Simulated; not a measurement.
# Ba2Zr2F12, PBE: a self-consistent calculation at fixed positions

Program: an electronic-structure code (development build), plane waves with its own PAW datasets. The cell is strained, with displaced atoms. It was generated, and needn't be a real material.

## Input

Lengths are in Å, energies in eV and positions fractional. Keys for the starting density, mixing and convergence are left out.

```yaml
crystal:
  lattice:
    - [3.782303, 5.595541, -0.003656]
    - [3.793454, -5.603082, 0.00524]
    - [-0.001137, 0.004317, -5.441327]
  atoms:
    - { symbol: Ba, position: [0.257153, 0.770928, 0.535939] }
    - { symbol: Ba, position: [0.759532, 0.25861, 0.448567] }
    - { symbol: Zr, position: [0.272808, 0.278325, 0.019046] }
    - { symbol: Zr, position: [0.765301, 0.757881, 0.018509] }
    - { symbol: F, position: [0.421686, 0.572415, 0.836527] }
    - { symbol: F, position: [0.079785, 0.931408, 0.832591] }
    - { symbol: F, position: [0.594399, 0.440422, 0.146887] }
    - { symbol: F, position: [0.90697, 0.064226, 0.132011] }
    - { symbol: F, position: [0.669762, 0.933089, 0.754793] }
    - { symbol: F, position: [0.82225, 0.573167, 0.764687] }
    - { symbol: F, position: [0.924508, 0.679357, 0.244155] }
    - { symbol: F, position: [0.580458, 0.836626, 0.228372] }
    - { symbol: F, position: [0.297594, 0.072705, 0.228589] }
    - { symbol: F, position: [0.173255, 0.425313, 0.243639] }
    - { symbol: F, position: [0.045966, 0.307165, 0.744394] }
    - { symbol: F, position: [0.43074, 0.171245, 0.756122] }
kpoints:
  mp_grid: { grid: [3, 3, 4], shift: [0.5, 0.0, 0.0] }
magnetization:
  spin_polarized: false
scf:
  occupations: { method: fermi_dirac }
  lower_state_search: "off"
hamiltonian:
  pseudopotentials: { kind: paw }
  xc: pbe
basis:
  ecutwfc: 420
```

## Result

- Free energy: -29992.7918 eV per cell, -1874.5495 eV per atom (its zero depends on the PAW datasets)
- Energy extrapolated to zero smearing: -29992.7918 eV per cell
- Valence electrons: 128
- k-points at the start of the run: 19
- Spin: not polarised

Electrons near each atom are the smooth valence density's integral over a sphere (radii in Å: Ba 1.40, Zr 1.40, F 0.96). The spheres may overlap, only waves up to 11 Å⁻¹ are summed, and the values aren't ionic charges.

| Atom | Electrons |
|---|---|
| Ba 1 | 7.38 |
| Ba 2 | 7.40 |
| Zr 3 | 10.69 |
| Zr 4 | 10.87 |
| F 5 | 6.75 |
| F 6 | 6.74 |
| F 7 | 6.79 |
| F 8 | 6.79 |
| F 9 | 6.74 |
| F 10 | 6.76 |
| F 11 | 6.84 |
| F 12 | 6.80 |
| F 13 | 6.81 |
| F 14 | 6.81 |
| F 15 | 6.72 |
| F 16 | 6.75 |

Long-wave Fourier components of the smooth valence density, as its integral over the cell times exp(-iG·r), in electrons:

| h k l | d, Å | Re | Im |
|---|---|---|---|
| 0 1 0 | 6.281 | 1.02 | 0.08 |
| 1 0 0 | 6.269 | 0.97 | 2.34 |
| 1 -1 0 | 5.599 | 19.2 | -0.41 |
| 0 0 1 | 5.441 | 23.1 | -1.08 |
| 0 1 -1 | 4.115 | -0.66 | -0.78 |
| 1 0 1 | 4.110 | 0.01 | 0.83 |
| 0 1 1 | 4.110 | -0.06 | 1.77 |
| 1 0 -1 | 4.108 | -2.19 | 2.68 |
| 1 -1 1 | 3.905 | 32.4 | -2.32 |
| 1 -1 -1 | 3.899 | 32.5 | 2.41 |
| 1 1 0 | 3.788 | -17.7 | -0.01 |
| 1 -2 0 | 3.351 | -2.79 | 0.50 |
| 2 -1 0 | 3.346 | -1.17 | -1.30 |
| 0 2 0 | 3.140 | -3.58 | 3.17 |

This state isn't known to be the ground state.
